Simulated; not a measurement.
# Cu2F4, r2SCAN: a self-consistent calculation at fixed positions

Program: an electronic-structure code (development build), plane waves with its own PAW datasets. The cell is a known structure type with other elements put in, at an estimated volume. It was generated, and needn't be a real material.

## Input

Lengths are in Å, energies in eV and positions fractional. Keys for the starting density, mixing and convergence are left out.

```yaml
crystal:
  lattice:
    - [4.88517685, 0.0, 0.0]
    - [0.0, 4.88517685, 0.0]
    - [0.0, 0.0, 3.21127919]
  atoms:
    - { symbol: Cu, position: [0.0, 0.0, 0.0], spin: 1.0 }
    - { symbol: Cu, position: [0.5, 0.5, 0.5], spin: 1.0 }
    - { symbol: F, position: [0.304, 0.304, 0.0] }
    - { symbol: F, position: [0.696, 0.696, 0.0] }
    - { symbol: F, position: [0.804, 0.196, 0.5] }
    - { symbol: F, position: [0.196, 0.804, 0.5] }
kpoints:
  mp_grid: { grid: [4, 4, 6], shift: [0.0, 0.0, 0.5] }
magnetization:
  spin_polarized: true
scf:
  occupations: { method: gaussian, width: 0.0202 }
hamiltonian:
  pseudopotentials: { kind: paw }
  xc: r2scan
basis:
  ecutwfc: 500
```

## Result

- Free energy: -16500.1323 eV per cell, -2750.0220 eV per atom (its zero depends on the PAW datasets)
- Energy extrapolated to zero smearing: -16500.1319 eV per cell
- Valence electrons: 66
- k-points at the start of the run: 18
- Spin: collinear
- Total spin moment of the cell: about 2.0 μB

Electrons near each atom are the smooth valence density's integral over a sphere (radii in Å: Cu 1.40, F 0.96). The spheres may overlap, only waves up to 11 Å⁻¹ are summed, and the values aren't ionic charges. The spin moments are the program's own, from other spheres that don't overlap.

| Atom | Electrons | Spin moment, μB |
|---|---|---|
| Cu 1 | 18.22 | 0.77 |
| Cu 2 | 18.22 | 0.77 |
| F 3 | 6.72 | 0.12 |
| F 4 | 6.72 | 0.12 |
| F 5 | 6.72 | 0.12 |
| F 6 | 6.72 | 0.12 |

Long-wave Fourier components of the smooth valence density, as its integral over the cell times exp(-iG·r), in electrons:

| h k l | d, Å | Re | Im |
|---|---|---|---|
| 1 1 0 | 3.454 | 32.8 | 0.00 |
| 1 -1 0 | 3.454 | 32.8 | 0.00 |
| 0 1 1 | 2.683 | 20.5 | 0.00 |
| 0 1 -1 | 2.683 | 20.5 | 0.00 |
| 1 0 1 | 2.683 | 20.5 | 0.00 |
| 1 0 -1 | 2.683 | 20.5 | 0.00 |
| 0 2 0 | 2.443 | 11.1 | 0.00 |
| 2 0 0 | 2.443 | 11.1 | 0.00 |
| 1 1 1 | 2.352 | -16.6 | 0.00 |
| 1 1 -1 | 2.352 | -16.6 | 0.00 |
| 1 -1 1 | 2.352 | 16.6 | 0.00 |
| 1 -1 -1 | 2.352 | 16.6 | 0.00 |
| 1 2 0 | 2.185 | 10.3 | 0.00 |
| 1 -2 0 | 2.185 | -10.3 | 0.00 |

This state isn't known to be the ground state.
